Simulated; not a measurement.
# S7P2Pb2, r2SCAN: a self-consistent calculation at fixed positions

Program: an electronic-structure code (development build), plane waves with its own PAW datasets. The cell is a known structure type with other elements put in, at an estimated volume. It was generated, and needn't be a real material.

## Input

Lengths are in Å, energies in eV and positions fractional. Keys for the starting density, mixing and convergence are left out.

```yaml
crystal:
  lattice:
    - [0.0, 5.914415, 0.0]
    - [5.525162, -2.957208, 0.0]
    - [1.973052, 0.0, -8.014707]
  atoms:
    - { symbol: S, position: [0.7886, 0.0526, 0.7638] }
    - { symbol: S, position: [0.736, 0.9474, 0.2362] }
    - { symbol: S, position: [0.6253, 0.5186, 0.6437] }
    - { symbol: S, position: [0.1067, 0.4814, 0.3563] }
    - { symbol: P, position: [0.9208, 0.8262, 0.7056] }
    - { symbol: P, position: [0.0946, 0.1738, 0.2944] }
    - { symbol: Pb, position: [0.2092, 0.4184, 0.8025] }
    - { symbol: Pb, position: [0.7908, 0.5816, 0.1975] }
    - { symbol: S, position: [0.1217, 0.7466, 0.8926] }
    - { symbol: S, position: [0.3751, 0.2534, 0.1074] }
    - { symbol: S, position: [0.2188, 0.0, 0.5] }
kpoints:
  mp_grid: { grid: [4, 4, 3], shift: [0.0, 0.0, 0.0] }
magnetization:
  spin_polarized: false
scf:
  occupations: { method: methfessel_paxton, width: 0.1612 }
  lower_state_search: "off"
hamiltonian:
  pseudopotentials: { kind: paw }
  xc: r2scan
basis:
  ecutwfc: 500
```

## Result

- Free energy: -31702.5590 eV per cell, -2882.0508 eV per atom (its zero depends on the PAW datasets)
- Energy extrapolated to zero smearing: -31702.5593 eV per cell
- Valence electrons: 80
- k-points at the start of the run: 17
- Spin: not polarised

Electrons near each atom are the smooth valence density's integral over a sphere (radii in Å: S 1.32, P 1.39, Pb 1.40). The spheres may overlap, only waves up to 11 Å⁻¹ are summed, and the values aren't ionic charges.

| Atom | Electrons |
|---|---|
| S 1 | 5.47 |
| S 2 | 5.47 |
| S 3 | 5.48 |
| S 4 | 5.48 |
| P 5 | 5.41 |
| P 6 | 5.41 |
| Pb 7 | 12.08 |
| Pb 8 | 12.08 |
| S 9 | 5.48 |
| S 10 | 5.48 |
| S 11 | 5.47 |

Long-wave Fourier components of the smooth valence density, as its integral over the cell times exp(-iG·r), in electrons:

| h k l | d, Å | Re | Im |
|---|---|---|---|
| 0 0 1 | 8.015 | 3.07 | 0.00 |
| 0 1 0 | 5.365 | -12.1 | 0.00 |
| 1 0 0 | 5.180 | 13.2 | -1.55 |
| 1 -1 0 | 5.180 | 13.2 | -1.55 |
| 0 1 1 | 5.051 | -4.30 | 0.00 |
| 1 0 1 | 4.599 | 10.8 | 0.28 |
| 1 -1 -1 | 4.599 | 10.8 | 0.28 |
| 1 0 -1 | 4.138 | -11.4 | -0.35 |
| 1 -1 1 | 4.138 | -11.4 | -0.35 |
| 0 1 -1 | 4.035 | -5.83 | 0.00 |
| 0 0 2 | 4.007 | -23.2 | 0.00 |
| 0 1 2 | 3.657 | 10.9 | 0.00 |
| 1 0 2 | 3.363 | 8.87 | -0.89 |
| 1 -1 -2 | 3.363 | 8.87 | -0.89 |

This state isn't known to be the ground state.
